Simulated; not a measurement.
# Sr4F8, a composed functional: a self-consistent calculation at fixed positions

Program: an electronic-structure code (development build), plane waves with its own PAW datasets. The cell is a slab in vacuum. It was generated, and needn't be a real material.

## Input

Lengths are in Å, energies in eV and positions fractional. Keys for the starting density, mixing and convergence are left out.

```yaml
crystal:
  lattice:
    - [4.028163, 0.0, 0.0]
    - [-2.016043, -3.482638, 0.0]
    - [0.0, 0.0, 28.58196394]
  atoms:
    - { symbol: Sr, position: [0.195209, 0.821311, 0.3206692] }
    - { symbol: Sr, position: [0.554173, 0.536069, 0.4441717] }
    - { symbol: Sr, position: [0.849256, 0.160006, 0.55624285] }
    - { symbol: Sr, position: [0.198488, 0.853232, 0.67311894] }
    - { symbol: F, position: [0.509232, 0.526136, 0.36032282] }
    - { symbol: F, position: [0.868086, 0.186903, 0.46813001] }
    - { symbol: F, position: [0.125504, 0.792054, 0.58537984] }
    - { symbol: F, position: [0.48856, 0.520679, 0.70260966] }
    - { symbol: F, position: [0.861967, 0.161065, 0.29739034] }
    - { symbol: F, position: [0.143317, 0.805549, 0.4117095] }
    - { symbol: F, position: [0.491164, 0.473996, 0.52488345] }
    - { symbol: F, position: [0.817371, 0.147058, 0.64294237] }
kpoints:
  mp_grid: { grid: [5, 5, 1], shift: [0.0, 0.0, 0.0] }
magnetization:
  spin_polarized: false
scf:
  occupations: { method: fermi_dirac }
  lower_state_search: "off"
hamiltonian:
  pseudopotentials: { kind: paw }
  xc: { exchange: { rpbe: 0.63, rpw86: 0.37 }, correlation: vwn5 }
efield:
  axis: 3
  dipole_correction: true
basis:
  ecutwfc: 420
```

## Result

- Free energy: -21021.2084 eV per cell, -1751.7674 eV per atom (its zero depends on the PAW datasets)
- Energy extrapolated to zero smearing: -21021.2084 eV per cell
- Valence electrons: 96
- k-points at the start of the run: 13
- Spin: not polarised

Electrons near each atom are the smooth valence density's integral over a sphere (radii in Å: Sr 1.40, F 0.96). The spheres may overlap, only waves up to 11 Å⁻¹ are summed, and the values aren't ionic charges.

| Atom | Electrons |
|---|---|
| Sr 1 | 8.05 |
| Sr 2 | 8.19 |
| Sr 3 | 8.11 |
| Sr 4 | 8.08 |
| F 5 | 6.76 |
| F 6 | 6.78 |
| F 7 | 6.77 |
| F 8 | 6.73 |
| F 9 | 6.74 |
| F 10 | 6.77 |
| F 11 | 6.78 |
| F 12 | 6.77 |

Long-wave Fourier components of the smooth valence density, as its integral over the cell times exp(-iG·r), in electrons:

| h k l | d, Å | Re | Im |
|---|---|---|---|
| 0 0 1 | 28.582 | -66.0 | -0.48 |
| 0 0 2 | 14.291 | 8.24 | 0.35 |
| 0 0 3 | 9.527 | 20.9 | -0.20 |
| 0 0 4 | 7.146 | -7.02 | 0.83 |
| 0 0 5 | 5.716 | -14.1 | -1.67 |
| 0 0 6 | 4.764 | 9.30 | 1.23 |
| 0 0 7 | 4.083 | 12.8 | 0.66 |
| 0 0 8 | 3.573 | -23.1 | -2.06 |
| 1 -1 0 | 3.488 | 1.00 | 3.44 |
| 1 0 0 | 3.486 | 1.99 | 1.11 |
| 0 1 0 | 3.483 | -1.82 | 2.65 |
| 1 -1 1 | 3.462 | -1.17 | -1.80 |
| 1 -1 -1 | 3.462 | -1.89 | -2.28 |
| 1 0 1 | 3.461 | -1.24 | -4.19 |

This state isn't known to be the ground state.
